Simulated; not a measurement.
# PdI2CsBr4, a composed functional: a self-consistent calculation at fixed positions

Program: an electronic-structure code (development build), plane waves with its own PAW datasets. The cell is a crystal's, with a point defect. It was generated, and needn't be a real material.

## Input

Lengths are in Å, energies in eV and positions fractional. Keys for the starting density, mixing and convergence are left out.

```yaml
crystal:
  lattice:
    - [-4.16188, 4.303754, 4.519308]
    - [4.178395, -4.158039, 4.398579]
    - [4.154699, 4.150858, -4.383147]
  atoms:
    - { symbol: Pd, position: [0.981532, 0.975584, 0.99352] }
    - { symbol: I, position: [0.362147, 0.353301, 0.030772] }
    - { symbol: I, position: [0.641497, 0.65188, 0.989707] }
    - { symbol: Cs, position: [0.217578, 0.7331, 0.507014] }
    - { symbol: Br, position: [0.191359, 0.204059, 0.373837] }
    - { symbol: Br, position: [0.187681, 0.792646, 0.97123] }
    - { symbol: Br, position: [0.771841, 0.788825, 0.566597] }
    - { symbol: Br, position: [0.807822, 0.230694, 0.027651] }
kpoints:
  mp_grid: { grid: [3, 3, 3], shift: [0.5, 0.5, 0.5] }
magnetization:
  spin_polarized: false
scf:
  occupations: { method: fermi_dirac }
  lower_state_search: "off"
hamiltonian:
  pseudopotentials: { kind: paw }
  xc: { exchange: r2scan, correlation: pbesol }
total_charge: 2
basis:
  ecutwfc: 500
```

## Result

- Free energy: -38970.4938 eV per cell, -4871.3117 eV per atom (its zero depends on the PAW datasets)
- Energy extrapolated to zero smearing: -38970.2829 eV per cell
- Valence electrons: 87
- k-points at the start of the run: 14
- Spin: not polarised

Electrons near each atom are the smooth valence density's integral over a sphere (radii in Å: Pd 1.40, I 1.40, Cs 1.40, Br 1.40). The spheres may overlap, only waves up to 11 Å⁻¹ are summed, and the values aren't ionic charges.

| Atom | Electrons |
|---|---|
| Pd 1 | 17.31 |
| I 2 | 14.78 |
| I 3 | 14.82 |
| Cs 4 | 6.66 |
| Br 5 | 6.03 |
| Br 6 | 6.01 |
| Br 7 | 5.88 |
| Br 8 | 5.87 |

Long-wave Fourier components of the smooth valence density, as its integral over the cell times exp(-iG·r), in electrons:

| h k l | d, Å | Re | Im |
|---|---|---|---|
| 1 0 0 | 6.235 | 5.50 | -3.93 |
| 0 1 0 | 6.099 | 2.94 | 9.13 |
| 1 0 -1 | 6.076 | 4.81 | 6.39 |
| 0 1 -1 | 6.036 | 10.4 | -6.21 |
| 1 -1 0 | 5.939 | 39.6 | -0.87 |
| 0 0 1 | 5.928 | 39.6 | -2.56 |
| 1 1 -1 | 4.457 | 18.0 | 0.03 |
| 1 -1 1 | 4.226 | 30.3 | -3.78 |
| 1 -1 -1 | 4.167 | 28.6 | 1.29 |
| 1 1 0 | 3.607 | 11.8 | 3.54 |
| 2 0 -1 | 3.600 | 10.6 | 4.09 |
| 0 2 -1 | 3.531 | 7.86 | 4.01 |
| 1 1 -2 | 3.520 | 7.12 | 3.66 |
| 2 -1 0 | 3.508 | -7.96 | 4.58 |

This state isn't known to be the ground state.
